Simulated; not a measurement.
# Ce2H2Ge2Co2, a composed functional: a self-consistent calculation at fixed positions

Program: an electronic-structure code (development build), plane waves with its own PAW datasets. The cell matches entry 1533358 of the Crystallography Open Database, at 0.969 times its volume per atom.

## Input

Lengths are in Å, energies in eV and positions fractional. Keys for the starting density, mixing and convergence are left out.

```yaml
crystal:
  lattice:
    - [3.99711539, 0.0, 0.0]
    - [0.0, 3.99711539, 0.0]
    - [0.0, 0.0, 7.65289296]
  atoms:
    - { symbol: Ce, position: [0.25, 0.25, 0.6709] }
    - { symbol: Ce, position: [0.75, 0.75, 0.3291] }
    - { symbol: H, position: [0.25, 0.75, 0.5] }
    - { symbol: H, position: [0.75, 0.25, 0.5] }
    - { symbol: Ge, position: [0.25, 0.25, 0.1643] }
    - { symbol: Ge, position: [0.75, 0.75, 0.8357] }
    - { symbol: Co, position: [0.75, 0.25, 0.0] }
    - { symbol: Co, position: [0.25, 0.75, 0.0] }
kpoints:
  mp_grid: { grid: [5, 5, 3], shift: [0.0, 0.0, 0.5] }
magnetization:
  spin_polarized: false
scf:
  occupations: { method: fermi_dirac }
  lower_state_search: "off"
hamiltonian:
  pseudopotentials: { kind: paw }
  xc: { exchange: pbe, correlation: lyp }
basis:
  ecutwfc: 420
```

## Result

- Free energy: -32018.5756 eV per cell, -4002.3219 eV per atom (its zero depends on the PAW datasets)
- Energy extrapolated to zero smearing: -32018.3660 eV per cell
- Valence electrons: 88
- k-points at the start of the run: 12
- Spin: not polarised

Electrons near each atom are the smooth valence density's integral over a sphere (radii in Å: Ce 1.40, H 0.66, Ge 1.40, Co 1.39). The spheres may overlap, only waves up to 11 Å⁻¹ are summed, and the values aren't ionic charges.

| Atom | Electrons |
|---|---|
| Ce 1 | 9.34 |
| Ce 2 | 9.34 |
| H 3 | 0.70 |
| H 4 | 0.70 |
| Ge 5 | 13.31 |
| Ge 6 | 13.31 |
| Co 7 | 16.87 |
| Co 8 | 16.87 |

Long-wave Fourier components of the smooth valence density, as its integral over the cell times exp(-iG·r), in electrons:

| h k l | d, Å | Re | Im |
|---|---|---|---|
| 0 0 1 | 7.653 | 34.2 | 0.00 |
| 0 0 2 | 3.826 | 12.2 | 0.00 |
| 0 1 1 | 3.543 | -7.92 | 0.00 |
| 0 1 -1 | 3.543 | 7.92 | 0.00 |
| 1 0 1 | 3.543 | -7.92 | 0.00 |
| 1 0 -1 | 3.543 | 7.92 | 0.00 |
| 1 1 0 | 2.826 | -0.95 | 0.00 |
| 1 -1 0 | 2.826 | 0.95 | 0.00 |
| 0 1 2 | 2.764 | -22.8 | 0.00 |
| 0 1 -2 | 2.764 | 22.8 | 0.00 |
| 1 0 2 | 2.764 | -22.8 | 0.00 |
| 1 0 -2 | 2.764 | 22.8 | 0.00 |
| 1 1 1 | 2.651 | 16.4 | 0.00 |
| 1 1 -1 | 2.651 | 16.4 | 0.00 |

This state isn't known to be the ground state.
